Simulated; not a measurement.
# O2, PBE: a self-consistent calculation at fixed positions

Program: an electronic-structure code (development build), plane waves with its own PAW datasets. The system is an isolated atom, molecule or cluster in a periodic box.

## Input

Lengths are in Å, energies in eV and positions fractional. Keys for the starting density, mixing and convergence are left out.

```yaml
crystal:
  lattice:
    - [8.562975, 0.0, 0.0]
    - [0.0, 7.224621, 0.0]
    - [0.0, 0.0, 6.089866]
  atoms:
    - { symbol: O, position: [0.678165, 0.741308, 0.914668] }
    - { symbol: O, position: [0.739838, 0.914088, 0.008215] }
kpoints:
  mp_grid: { grid: [1, 1, 1], shift: [0.0, 0.0, 0.0] }
magnetization:
  spin_polarized: false
scf:
  occupations: { method: fermi_dirac }
  lower_state_search: "off"
hamiltonian:
  pseudopotentials: { kind: paw }
  xc: pbe
basis:
  ecutwfc: 420
```

## Result

- Free energy: -1127.7874 eV per cell, -563.8937 eV per atom (its zero depends on the PAW datasets)
- Energy extrapolated to zero smearing: -1127.6487 eV per cell
- Valence electrons: 12
- k-points at the start of the run: 1
- Spin: not polarised

Electrons near each atom are the smooth valence density's integral over a sphere (radii in Å: O 0.95). The spheres may overlap, only waves up to 11 Å⁻¹ are summed, and the values aren't ionic charges.

| Atom | Electrons |
|---|---|
| O 1 | 5.30 |
| O 2 | 5.30 |

Long-wave Fourier components of the smooth valence density, as its integral over the cell times exp(-iG·r), in electrons:

| h k l | d, Å | Re | Im |
|---|---|---|---|
| 1 0 0 | 8.563 | -2.86 | 10.9 |
| 0 1 0 | 7.225 | 4.51 | 8.50 |
| 0 0 1 | 6.090 | 10.2 | 2.51 |
| 1 1 0 | 5.522 | -7.74 | 1.82 |
| 1 -1 0 | 5.522 | 7.40 | 6.83 |
| 1 0 1 | 4.963 | -4.42 | 8.09 |
| 1 0 -1 | 4.963 | -0.16 | 10.4 |
| 0 1 1 | 4.656 | 1.67 | 6.67 |
| 0 1 -1 | 4.656 | 6.62 | 7.39 |
| 2 0 0 | 4.282 | -8.03 | -4.54 |
| 1 1 1 | 4.091 | -5.04 | -0.06 |
| 1 1 -1 | 4.091 | -7.88 | 4.03 |
| 1 -1 1 | 4.091 | 5.38 | 8.16 |
| 1 -1 -1 | 4.091 | 6.88 | 3.79 |

This state isn't known to be the ground state.
